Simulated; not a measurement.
# Rb2I6Pt, PBE: a self-consistent calculation at fixed positions

Program: an electronic-structure code (development build), plane waves with its own PAW datasets. The cell is strained, with displaced atoms. It was generated, and needn't be a real material.

## Input

Lengths are in Å, energies in eV and positions fractional. Keys for the starting density, mixing and convergence are left out.

```yaml
crystal:
  lattice:
    - [0.088613, 5.23765, 5.429565]
    - [5.700013, -0.201515, 5.719692]
    - [5.582917, 5.410681, -0.084419]
  atoms:
    - { symbol: Rb, position: [0.229204, 0.249635, 0.255298] }
    - { symbol: Rb, position: [0.75544, 0.747105, 0.737883] }
    - { symbol: I, position: [0.250255, 0.243219, 0.764865] }
    - { symbol: I, position: [0.711698, 0.793373, 0.212449] }
    - { symbol: I, position: [0.785296, 0.232706, 0.237927] }
    - { symbol: I, position: [0.224594, 0.75985, 0.750667] }
    - { symbol: I, position: [0.251542, 0.773339, 0.246086] }
    - { symbol: I, position: [0.762765, 0.246845, 0.743584] }
    - { symbol: Pt, position: [0.003158, 0.994847, 0.011881] }
kpoints:
  mp_grid: { grid: [3, 3, 3], shift: [0.5, 0.5, 0.5] }
magnetization:
  spin_polarized: false
scf:
  occupations: { method: fermi_dirac }
  lower_state_search: "off"
hamiltonian:
  pseudopotentials: { kind: paw }
  xc: pbe
basis:
  ecutwfc: 420
```

## Result

- Free energy: -64141.5972 eV per cell, -7126.8441 eV per atom (its zero depends on the PAW datasets)
- Energy extrapolated to zero smearing: -64141.5728 eV per cell
- Valence electrons: 138
- k-points at the start of the run: 14
- Spin: not polarised

Electrons near each atom are the smooth valence density's integral over a sphere (radii in Å: Rb 1.40, I 1.40, Pt 1.40). The spheres may overlap, only waves up to 11 Å⁻¹ are summed, and the values aren't ionic charges.

| Atom | Electrons |
|---|---|
| Rb 1 | 7.45 |
| Rb 2 | 7.45 |
| I 3 | 15.07 |
| I 4 | 15.08 |
| I 5 | 15.13 |
| I 6 | 15.09 |
| I 7 | 15.12 |
| I 8 | 15.07 |
| Pt 9 | 16.93 |

Long-wave Fourier components of the smooth valence density, as the integral over the cell of the density times exp(-iG·r), in electrons:

| h k l | d, Å | Re | Im |
|---|---|---|---|
| 0 1 0 | 6.634 | 25.7 | -0.15 |
| 0 0 1 | 6.456 | 21.0 | -0.76 |
| 1 1 1 | 6.317 | 8.14 | -1.17 |
| 1 0 0 | 6.188 | 20.1 | -0.90 |
| 1 1 0 | 5.604 | 30.0 | -4.06 |
| 0 1 1 | 5.594 | 30.3 | -4.91 |
| 1 0 1 | 5.416 | 28.0 | 3.28 |
| 1 2 1 | 4.033 | -1.11 | -3.10 |
| 0 1 -1 | 4.033 | 1.20 | 7.78 |
| 1 -1 0 | 3.897 | -1.17 | 5.99 |
| 1 0 -1 | 3.889 | -0.17 | -0.45 |
| 1 1 2 | 3.885 | -2.08 | 2.21 |
| 2 1 1 | 3.769 | -0.44 | -1.42 |
| 1 2 0 | 3.471 | 9.59 | 0.51 |

This state isn't known to be the ground state.
